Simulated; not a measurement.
# EuF3Rb, LDA +U with spin-orbit coupling: a self-consistent calculation at fixed positions

Program: an electronic-structure code (development build), plane waves with its own PAW datasets. The cell is a known structure type with other elements put in, at an estimated volume. It was generated, and needn't be a real material.

## Input

Lengths are in Å, energies in eV and positions fractional. Keys for the starting density, mixing and convergence are left out.

```yaml
crystal:
  lattice:
    - [5.04473268, 0.0, 0.0]
    - [0.0, 5.04473268, 0.0]
    - [0.0, 0.0, 5.04473268]
  atoms:
    - { symbol: Eu, position: [0.0, 0.0, 0.0] }
    - { symbol: F, position: [0.5, 0.0, 0.0] }
    - { symbol: F, position: [0.0, 0.5, 0.0] }
    - { symbol: F, position: [0.0, 0.0, 0.5] }
    - { symbol: Rb, position: [0.5, 0.5, 0.5] }
kpoints:
  mp_grid: { grid: [4, 4, 4], shift: [0.0, 0.0, 0.0] }
magnetization:
  noncollinear: true
  spin_orbit: true
scf:
  occupations: { method: fermi_dirac, width: 0.0315 }
hamiltonian:
  pseudopotentials: { kind: paw_fr }
  xc: lda
  hubbard:
    projectors: all-electron-ortho-atomic
    sites: [{ species: Eu, l: f, u_eff: 4.06 }]
basis:
  ecutwfc: 420
```

## Result

- Free energy: -14127.4883 eV per cell, -2825.4977 eV per atom (its zero depends on the PAW datasets)
- Energy extrapolated to zero smearing: -14127.4654 eV per cell
- Valence electrons: 47
- k-points at the start of the run: 36 (the crystal's symmetry wasn't imposed)
- Spin: spinor wavefunctions, with every site's spin moment under 0.01 μB

Electrons near each atom are the smooth valence density's integral over a sphere (radii in Å: Eu 1.40, F 0.96, Rb 1.40). The spheres may overlap, only waves up to 11 Å⁻¹ are summed, and the values aren't ionic charges.

| Atom | Electrons |
|---|---|
| Eu 1 | 14.58 |
| F 2 | 6.63 |
| F 3 | 6.63 |
| F 4 | 6.63 |
| Rb 5 | 7.40 |

Eigenvalues of the Hubbard occupation matrices (spin and orbital together):

- Eu 1 4f: 0.00 0.00 0.01 0.01 0.01 0.01 0.32 0.32 1.00 1.00 1.00 1.00 1.00 1.00

Long-wave Fourier components of the smooth valence density, as its integral over the cell times exp(-iG·r), in electrons:

| h k l | d, Å | Re | Im |
|---|---|---|---|
| 0 0 1 | 5.045 | 13.3 | 0.00 |
| 0 1 0 | 5.045 | 13.3 | 0.00 |
| 1 0 0 | 5.045 | 13.3 | 0.00 |
| 0 1 1 | 3.567 | 10.0 | 0.00 |
| 0 1 -1 | 3.567 | 10.0 | 0.00 |
| 1 0 1 | 3.567 | 10.0 | 0.00 |
| 1 0 -1 | 3.567 | 10.0 | 0.00 |
| 1 1 0 | 3.567 | 10.0 | 0.00 |
| 1 -1 0 | 3.567 | 10.0 | 0.00 |
| 1 1 1 | 2.913 | -10.8 | 0.00 |
| 1 1 -1 | 2.913 | -10.8 | 0.00 |
| 1 -1 1 | 2.913 | -10.8 | 0.00 |
| 1 -1 -1 | 2.913 | -10.8 | 0.00 |
| 0 0 2 | 2.522 | 26.2 | 0.00 |

A later search on this cell and these settings reached a state 1317 meV per atom lower, so the state above isn't the ground state.
